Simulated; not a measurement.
# O12Cu4Ge4, PBE +U: a self-consistent calculation at fixed positions

Program: an electronic-structure code (development build), plane waves with its own PAW datasets. The cell matches entry 1520902 of the Crystallography Open Database, at 0.997 times its volume per atom.

## Input

Lengths are in Å, energies in eV and positions fractional. Keys for the starting density, mixing and convergence are left out.

```yaml
crystal:
  lattice:
    - [4.71781992, 0.0, 2.91093575]
    - [0.0, 7.88591147, 0.0]
    - [4.71781992, 0.0, -2.91093575]
  atoms:
    - { symbol: O, position: [0.3836, 0.0753, 0.8836] }
    - { symbol: O, position: [0.8836, 0.0753, 0.3836] }
    - { symbol: O, position: [0.1164, 0.9247, 0.6164] }
    - { symbol: O, position: [0.6164, 0.9247, 0.1164] }
    - { symbol: O, position: [0.3836, 0.4247, 0.8836] }
    - { symbol: O, position: [0.8836, 0.4247, 0.3836] }
    - { symbol: O, position: [0.1164, 0.5753, 0.6164] }
    - { symbol: O, position: [0.6164, 0.5753, 0.1164] }
    - { symbol: Cu, position: [0.25, 0.0, 0.25] }
    - { symbol: Cu, position: [0.75, 0.0, 0.75] }
    - { symbol: Cu, position: [0.25, 0.5, 0.25] }
    - { symbol: Cu, position: [0.75, 0.5, 0.75] }
    - { symbol: Ge, position: [0.27575, 0.25, 0.77575] }
    - { symbol: Ge, position: [0.77575, 0.25, 0.27575] }
    - { symbol: Ge, position: [0.22425, 0.75, 0.72425] }
    - { symbol: Ge, position: [0.72425, 0.75, 0.22425] }
    - { symbol: O, position: [0.42125, 0.25, 0.42125] }
    - { symbol: O, position: [0.92125, 0.25, 0.92125] }
    - { symbol: O, position: [0.07875, 0.75, 0.07875] }
    - { symbol: O, position: [0.57875, 0.75, 0.57875] }
kpoints:
  mp_grid: { grid: [4, 3, 4], shift: [0.0, 0.0, 0.0] }
magnetization:
  spin_polarized: true
scf:
  occupations: { method: gaussian, width: 0.2416 }
hamiltonian:
  pseudopotentials: { kind: paw }
  xc: pbe
  hubbard: { projectors: atomic, sites: [{ species: Cu, l: d, u_eff: 5.34 }] }
basis:
  ecutwfc: 420
```

## Result

- Free energy: -50478.5523 eV per cell, -2523.9276 eV per atom (its zero depends on the PAW datasets)
- Energy extrapolated to zero smearing: -50478.5523 eV per cell
- Valence electrons: 204
- k-points at the start of the run: 26 (the crystal's symmetry wasn't imposed)
- Spin: collinear

Electrons near each atom are the smooth valence density's integral over a sphere (radii in Å: O 0.95, Cu 1.40, Ge 1.40). The spheres may overlap, only waves up to 11 Å⁻¹ are summed, and the values aren't ionic charges. The spin moments are the program's own, from other spheres that don't overlap.

| Atom | Electrons | Spin moment, μB |
|---|---|---|
| O 1 | 5.82 | 0.00 |
| O 2 | 5.82 | 0.00 |
| O 3 | 5.82 | 0.00 |
| O 4 | 5.82 | 0.00 |
| O 5 | 5.82 | 0.00 |
| O 6 | 5.82 | 0.00 |
| O 7 | 5.82 | 0.00 |
| O 8 | 5.82 | 0.00 |
| Cu 9 | 19.21 | -0.62 |
| Cu 10 | 19.21 | 0.62 |
| Cu 11 | 19.21 | 0.62 |
| Cu 12 | 19.21 | -0.62 |
| Ge 13 | 15.27 | 0.00 |
| Ge 14 | 15.27 | 0.00 |
| Ge 15 | 15.27 | 0.00 |
| Ge 16 | 15.27 | 0.00 |
| O 17 | 5.83 | 0.00 |
| O 18 | 5.83 | 0.00 |
| O 19 | 5.83 | 0.00 |
| O 20 | 5.83 | 0.00 |

Long-wave Fourier components of the smooth valence density, as its integral over the cell times exp(-iG·r), in electrons:

| h k l | d, Å | Re | Im |
|---|---|---|---|
| 1 0 1 | 4.718 | -16.1 | 0.00 |
| 1 1 1 | 4.049 | -15.4 | 0.00 |
| 1 -1 1 | 4.049 | 15.4 | 0.00 |
| 0 2 0 | 3.943 | 24.5 | 0.00 |
| 1 2 1 | 3.026 | -106 | 0.00 |
| 1 -2 1 | 3.026 | -106 | 0.00 |
| 1 0 -1 | 2.911 | 2.16 | 0.00 |
| 0 0 2 | 2.477 | -73.0 | 0.00 |
| 2 0 0 | 2.477 | -73.0 | 0.00 |
| 0 1 2 | 2.363 | 36.8 | 0.00 |
| 0 1 -2 | 2.363 | -36.8 | 0.00 |
| 2 1 0 | 2.363 | 36.8 | 0.00 |
| 2 -1 0 | 2.363 | -36.8 | 0.00 |
| 2 0 2 | 2.359 | 42.8 | 0.00 |

This state isn't known to be the ground state.
